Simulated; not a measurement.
# Hg3Ge2S8K2, PBE: a self-consistent calculation at fixed positions

Program: an electronic-structure code (development build), plane waves with its own PAW datasets. The cell is strained, with displaced atoms. It was generated, and needn't be a real material.

## Input

Lengths are in Å, energies in eV and positions fractional. Keys for the starting density, mixing and convergence are left out.

```yaml
crystal:
  lattice:
    - [4.719826, 4.111432, 0.006325]
    - [4.718645, -4.110077, 0.011011]
    - [0.751118, 0.005509, -9.472958]
  atoms:
    - { symbol: Hg, position: [0.634346, 0.377831, 0.505314] }
    - { symbol: Hg, position: [0.155348, 0.841732, 0.499391] }
    - { symbol: Hg, position: [0.472997, 0.519934, 0.007681] }
    - { symbol: Ge, position: [0.105078, 0.429062, 0.276383] }
    - { symbol: Ge, position: [0.568596, 0.896827, 0.727237] }
    - { symbol: S, position: [0.222937, 0.268301, 0.454154] }
    - { symbol: S, position: [0.726528, 0.76369, 0.538517] }
    - { symbol: S, position: [0.251609, 0.278279, 0.074026] }
    - { symbol: S, position: [0.716903, 0.750481, 0.926669] }
    - { symbol: S, position: [0.743641, 0.383636, 0.262624] }
    - { symbol: S, position: [0.60795, 0.223951, 0.754996] }
    - { symbol: S, position: [0.159774, 0.766461, 0.256668] }
    - { symbol: S, position: [0.244917, 0.836813, 0.735644] }
    - { symbol: K, position: [0.633346, 0.935564, 0.227002] }
    - { symbol: K, position: [0.058256, 0.360949, 0.772109] }
kpoints:
  mp_grid: { grid: [3, 3, 2], shift: [0.5, 0.0, 0.5] }
magnetization:
  spin_polarized: false
scf:
  occupations: { method: fermi_dirac }
  lower_state_search: "off"
hamiltonian:
  pseudopotentials: { kind: paw }
  xc: pbe
basis:
  ecutwfc: 420
```

## Result

- Free energy: -60329.2888 eV per cell, -4021.9526 eV per atom (its zero depends on the PAW datasets)
- Energy extrapolated to zero smearing: -60329.2888 eV per cell
- Valence electrons: 154
- k-points at the start of the run: 9
- Spin: not polarised

Electrons near each atom are the smooth valence density's integral over a sphere (radii in Å: Hg 1.40, Ge 1.40, S 1.32, K 1.40). The spheres may overlap, only waves up to 11 Å⁻¹ are summed, and the values aren't ionic charges.

| Atom | Electrons |
|---|---|
| Hg 1 | 18.64 |
| Hg 2 | 18.68 |
| Hg 3 | 18.80 |
| Ge 4 | 13.53 |
| Ge 5 | 13.69 |
| S 6 | 5.52 |
| S 7 | 5.44 |
| S 8 | 5.49 |
| S 9 | 5.43 |
| S 10 | 5.38 |
| S 11 | 5.45 |
| S 12 | 5.44 |
| S 13 | 5.53 |
| K 14 | 7.86 |
| K 15 | 7.84 |

Long-wave Fourier components of the smooth valence density, as its integral over the cell times exp(-iG·r), in electrons:

| h k l | d, Å | Re | Im |
|---|---|---|---|
| 0 0 1 | 9.474 | -22.5 | -0.58 |
| 1 0 0 | 6.192 | -20.9 | -5.08 |
| 0 1 0 | 6.191 | -20.6 | 5.14 |
| 1 0 1 | 5.310 | -25.0 | -15.4 |
| 0 1 1 | 5.305 | -21.5 | 15.0 |
| 0 1 -1 | 5.068 | -5.52 | -17.3 |
| 1 0 -1 | 5.065 | -6.57 | 14.4 |
| 0 0 2 | 4.737 | 8.82 | -1.19 |
| 1 1 0 | 4.705 | 9.32 | -0.80 |
| 1 1 1 | 4.350 | -5.03 | 1.51 |
| 1 -1 0 | 4.111 | -2.79 | 0.21 |
| 1 1 -1 | 4.090 | -22.0 | 3.09 |
| 1 0 2 | 3.860 | -13.0 | 7.27 |
| 0 1 2 | 3.856 | -14.9 | -2.76 |

This state isn't known to be the ground state.
